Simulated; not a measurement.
# LaBAl2Ru2, r2SCAN: a self-consistent calculation at fixed positions

Program: an electronic-structure code (development build), plane waves with its own PAW datasets. The cell is strained, with displaced atoms. It was generated, and needn't be a real material.

## Input

Lengths are in Å, energies in eV and positions fractional. Keys for the starting density, mixing and convergence are left out.

```yaml
crystal:
  lattice:
    - [4.064079, -0.00116, 0.015548]
    - [-0.00116, 4.124165, 0.002433]
    - [0.020905, 0.003271, 5.551907]
  atoms:
    - { symbol: La, position: [0.013938, 0.994152, 0.491499] }
    - { symbol: B, position: [0.979871, 0.987091, 0.998301] }
    - { symbol: Al, position: [0.509478, 0.490589, 0.25345] }
    - { symbol: Al, position: [0.510527, 0.483273, 0.744651] }
    - { symbol: Ru, position: [0.01629, 0.468313, 0.996435] }
    - { symbol: Ru, position: [0.504304, 0.989473, 0.994777] }
kpoints:
  mp_grid: { grid: [5, 5, 3], shift: [0.5, 0.5, 0.5] }
magnetization:
  spin_polarized: false
scf:
  occupations: { method: fermi_dirac }
  lower_state_search: "off"
hamiltonian:
  pseudopotentials: { kind: paw }
  xc: r2scan
basis:
  ecutwfc: 500
```

## Result

- Free energy: -19287.0519 eV per cell, -3214.5086 eV per atom (its zero depends on the PAW datasets)
- Energy extrapolated to zero smearing: -19287.0079 eV per cell
- Valence electrons: 52
- k-points at the start of the run: 38
- Spin: not polarised

Electrons near each atom are the smooth valence density's integral over a sphere (radii in Å: La 1.40, B 1.15, Al 1.40, Ru 1.40). The spheres may overlap, only waves up to 11 Å⁻¹ are summed, and the values aren't ionic charges.

| Atom | Electrons |
|---|---|
| La 1 | 8.28 |
| B 2 | 3.41 |
| Al 3 | 2.58 |
| Al 4 | 2.61 |
| Ru 5 | 15.72 |
| Ru 6 | 15.75 |

Long-wave Fourier components of the smooth valence density, as its integral over the cell times exp(-iG·r), in electrons:

| h k l | d, Å | Re | Im |
|---|---|---|---|
| 0 0 1 | 5.552 | 21.8 | 0.36 |
| 0 1 0 | 4.124 | 5.78 | -1.45 |
| 1 0 0 | 4.064 | 5.42 | -1.04 |
| 0 1 1 | 3.312 | -2.81 | -1.56 |
| 0 1 -1 | 3.309 | -2.94 | -1.33 |
| 1 0 1 | 3.291 | -3.09 | -0.52 |
| 1 0 -1 | 3.268 | -3.02 | 0.17 |
| 1 -1 0 | 2.896 | -12.4 | 3.18 |
| 1 1 0 | 2.894 | -12.8 | -1.16 |
| 0 0 2 | 2.776 | 21.7 | 1.37 |
| 1 1 1 | 2.573 | -18.3 | -1.35 |
| 1 -1 1 | 2.572 | -18.0 | 3.08 |
| 1 -1 -1 | 2.562 | -17.7 | 4.23 |
| 1 1 -1 | 2.560 | -18.2 | -0.16 |

This state isn't known to be the ground state.
